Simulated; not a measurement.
# NaRhRb2F6, r2SCAN: a self-consistent calculation at fixed positions

Program: an electronic-structure code (development build), plane waves with its own PAW datasets. The cell matches entry 1539956 of the Crystallography Open Database, at 1.015 times its volume per atom.

## Input

Lengths are in Å, energies in eV and positions fractional. Keys for the starting density, mixing and convergence are left out.

```yaml
crystal:
  lattice:
    - [0.0, 4.26756782, 4.26756782]
    - [4.26756782, 0.0, 4.26756782]
    - [4.26756782, 4.26756782, 0.0]
  atoms:
    - { symbol: Na, position: [0.5, 0.5, 0.5] }
    - { symbol: Rh, position: [0.0, 0.0, 0.0], spin: 1.0 }
    - { symbol: Rb, position: [0.25, 0.25, 0.25] }
    - { symbol: Rb, position: [0.75, 0.75, 0.75] }
    - { symbol: F, position: [0.766, 0.234, 0.234] }
    - { symbol: F, position: [0.234, 0.766, 0.234] }
    - { symbol: F, position: [0.234, 0.766, 0.766] }
    - { symbol: F, position: [0.766, 0.234, 0.766] }
    - { symbol: F, position: [0.234, 0.234, 0.766] }
    - { symbol: F, position: [0.766, 0.766, 0.234] }
kpoints:
  mp_grid: { grid: [4, 4, 4], shift: [0.0, 0.0, 0.0] }
magnetization:
  spin_polarized: true
scf:
  occupations: { method: fermi_dirac, width: 0.0746 }
hamiltonian:
  pseudopotentials: { kind: paw }
  xc: r2scan
basis:
  ecutwfc: 500
```

## Result

- Free energy: -19327.5822 eV per cell, -1932.7582 eV per atom (its zero depends on the PAW datasets)
- Energy extrapolated to zero smearing: -19327.5822 eV per cell
- Valence electrons: 86
- k-points at the start of the run: 8
- Spin: collinear, with every site's spin moment under 0.01 μB

Electrons near each atom are the smooth valence density's integral over a sphere (radii in Å: Na 1.40, Rh 1.40, Rb 1.40, F 0.96). The spheres may overlap, only waves up to 11 Å⁻¹ are summed, and the values aren't ionic charges.

| Atom | Electrons |
|---|---|
| Na 1 | 8.41 |
| Rh 2 | 16.52 |
| Rb 3 | 7.46 |
| Rb 4 | 7.46 |
| F 5 | 6.73 |
| F 6 | 6.73 |
| F 7 | 6.73 |
| F 8 | 6.73 |
| F 9 | 6.73 |
| F 10 | 6.73 |

Long-wave Fourier components of the smooth valence density, as its integral over the cell times exp(-iG·r), in electrons:

| h k l | d, Å | Re | Im |
|---|---|---|---|
| 0 0 1 | 4.928 | 9.98 | 0.00 |
| 0 1 0 | 4.928 | 9.98 | 0.00 |
| 1 0 0 | 4.928 | 9.98 | 0.00 |
| 1 1 1 | 4.928 | 9.98 | 0.00 |
| 0 1 1 | 4.268 | 21.6 | 0.00 |
| 1 0 1 | 4.268 | 21.6 | 0.00 |
| 1 1 0 | 4.268 | 21.6 | 0.00 |
| 0 1 -1 | 3.018 | 15.0 | 0.00 |
| 1 0 -1 | 3.018 | 15.0 | 0.00 |
| 1 1 2 | 3.018 | 15.0 | 0.00 |
| 1 2 1 | 3.018 | 15.0 | 0.00 |
| 1 -1 0 | 3.018 | 15.0 | 0.00 |
| 2 1 1 | 3.018 | 15.0 | 0.00 |
| 0 1 2 | 2.573 | 1.97 | 0.00 |

This state isn't known to be the ground state.
